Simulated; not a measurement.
# AgHg2Au, a composed functional: a self-consistent calculation at fixed positions

Program: an electronic-structure code (development build), plane waves with its own PAW datasets. The cell is a known structure type with other elements put in, then strained and with its atoms displaced. It was generated, and needn't be a real material.

## Input

Lengths are in Å, energies in eV and positions fractional. Keys for the starting density, mixing and convergence are left out.

```yaml
crystal:
  lattice:
    - [0.09242, 3.508603, 3.439565]
    - [3.476302, 0.066483, 3.465502]
    - [3.385056, 3.443294, 0.157729]
  atoms:
    - { symbol: Ag, position: [0.999538, 0.994154, 0.023586] }
    - { symbol: Hg, position: [0.293606, 0.255696, 0.231332] }
    - { symbol: Hg, position: [0.742699, 0.727953, 0.742148] }
    - { symbol: Au, position: [0.508516, 0.49322, 0.528593] }
kpoints:
  mp_grid: { grid: [5, 5, 5], shift: [0.0, 0.0, 0.5] }
magnetization:
  spin_polarized: false
scf:
  occupations: { method: fermi_dirac }
  lower_state_search: "off"
hamiltonian:
  pseudopotentials: { kind: paw }
  xc: { exchange: r2scan, correlation: pbe }
basis:
  ecutwfc: 500
```

## Result

- Free energy: -48417.0398 eV per cell, -12104.2599 eV per atom (its zero depends on the PAW datasets)
- Energy extrapolated to zero smearing: -48417.0164 eV per cell
- Valence electrons: 78
- k-points at the start of the run: 63
- Spin: not polarised

Electrons near each atom are the smooth valence density's integral over a sphere (radii in Å: Ag 1.40, Hg 1.40, Au 1.40). The spheres may overlap, only waves up to 11 Å⁻¹ are summed, and the values aren't ionic charges.

| Atom | Electrons |
|---|---|
| Ag 1 | 18.05 |
| Hg 2 | 18.63 |
| Hg 3 | 18.62 |
| Au 4 | 17.84 |

Long-wave Fourier components of the smooth valence density, as its integral over the cell times exp(-iG·r), in electrons:

| h k l | d, Å | Re | Im |
|---|---|---|---|
| 1 1 1 | 4.048 | 7.15 | 1.25 |
| 0 1 0 | 3.945 | -2.02 | -0.20 |
| 1 0 0 | 3.902 | -4.10 | 1.34 |
| 0 0 1 | 3.803 | 1.67 | 0.42 |
| 1 0 1 | 3.441 | -1.06 | -4.19 |
| 0 1 1 | 3.381 | -0.70 | -6.98 |
| 1 1 0 | 3.368 | 0.10 | 2.08 |
| 2 1 1 | 2.455 | 38.8 | -5.21 |
| 1 2 1 | 2.454 | 39.6 | -0.76 |
| 1 -1 0 | 2.413 | 39.5 | -4.55 |
| 1 1 2 | 2.410 | 38.4 | -3.98 |
| 0 1 -1 | 2.362 | 38.3 | 3.26 |
| 1 0 -1 | 2.324 | 37.2 | -1.06 |
| 2 1 2 | 2.100 | -3.89 | 0.96 |

This state isn't known to be the ground state.
